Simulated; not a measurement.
# RhLiP2, a composed functional: a self-consistent calculation at fixed positions

Program: an electronic-structure code (development build), plane waves with its own PAW datasets. The cell is a known structure type with other elements put in, then strained and with its atoms displaced. It was generated, and needn't be a real material.

## Input

Lengths are in Å, energies in eV and positions fractional. Keys for the starting density, mixing and convergence are left out.

```yaml
crystal:
  lattice:
    - [3.429545, -0.001071, 0.030582]
    - [-1.7157, 2.986184, -0.035493]
    - [-1.666811, 0.958933, 5.425463]
  atoms:
    - { symbol: Rh, position: [0.994811, 0.008866, 0.990379] }
    - { symbol: Li, position: [0.532938, 0.499787, 0.526914] }
    - { symbol: P, position: [0.238888, 0.699046, 0.757996] }
    - { symbol: P, position: [0.756224, 0.227859, 0.251187] }
kpoints:
  mp_grid: { grid: [6, 6, 4], shift: [0.0, 0.0, 0.0] }
magnetization:
  spin_polarized: false
scf:
  occupations: { method: fermi_dirac }
  lower_state_search: "off"
hamiltonian:
  pseudopotentials: { kind: paw }
  xc: { exchange: rpbe, correlation: lyp }
basis:
  ecutwfc: 420
```

## Result

- Free energy: -8133.0169 eV per cell, -2033.2542 eV per atom (its zero depends on the PAW datasets)
- Energy extrapolated to zero smearing: -8132.9715 eV per cell
- Valence electrons: 30
- k-points at the start of the run: 76
- Spin: not polarised

Electrons near each atom are the smooth valence density's integral over a sphere (radii in Å: Rh 1.40, Li 1.40, P 1.39). The spheres may overlap, only waves up to 11 Å⁻¹ are summed, and the values aren't ionic charges.

| Atom | Electrons |
|---|---|
| Rh 1 | 16.66 |
| Li 2 | 3.29 |
| P 3 | 4.87 |
| P 4 | 4.62 |

Long-wave Fourier components of the smooth valence density, as its integral over the cell times exp(-iG·r), in electrons:

| h k l | d, Å | Re | Im |
|---|---|---|---|
| 0 0 1 | 5.447 | 12.3 | 1.30 |
| 0 1 0 | 2.944 | 8.41 | -0.65 |
| 1 0 0 | 2.929 | 8.93 | 0.73 |
| 1 -1 -1 | 2.915 | 8.72 | 0.37 |
| 1 -1 0 | 2.815 | 8.81 | 1.23 |
| 0 1 1 | 2.792 | 8.84 | -0.92 |
| 1 0 -1 | 2.786 | 8.79 | -0.51 |
| 0 0 2 | 2.723 | 8.65 | 0.77 |
| 0 1 -1 | 2.426 | 12.0 | -0.27 |
| 1 0 1 | 2.414 | 11.9 | 0.17 |
| 1 -1 -2 | 2.379 | 11.8 | -0.31 |
| 1 -1 1 | 2.224 | 6.18 | 1.77 |
| 1 0 -2 | 2.190 | 5.94 | -0.88 |
| 0 1 2 | 2.189 | 6.23 | 1.01 |

This state isn't known to be the ground state.
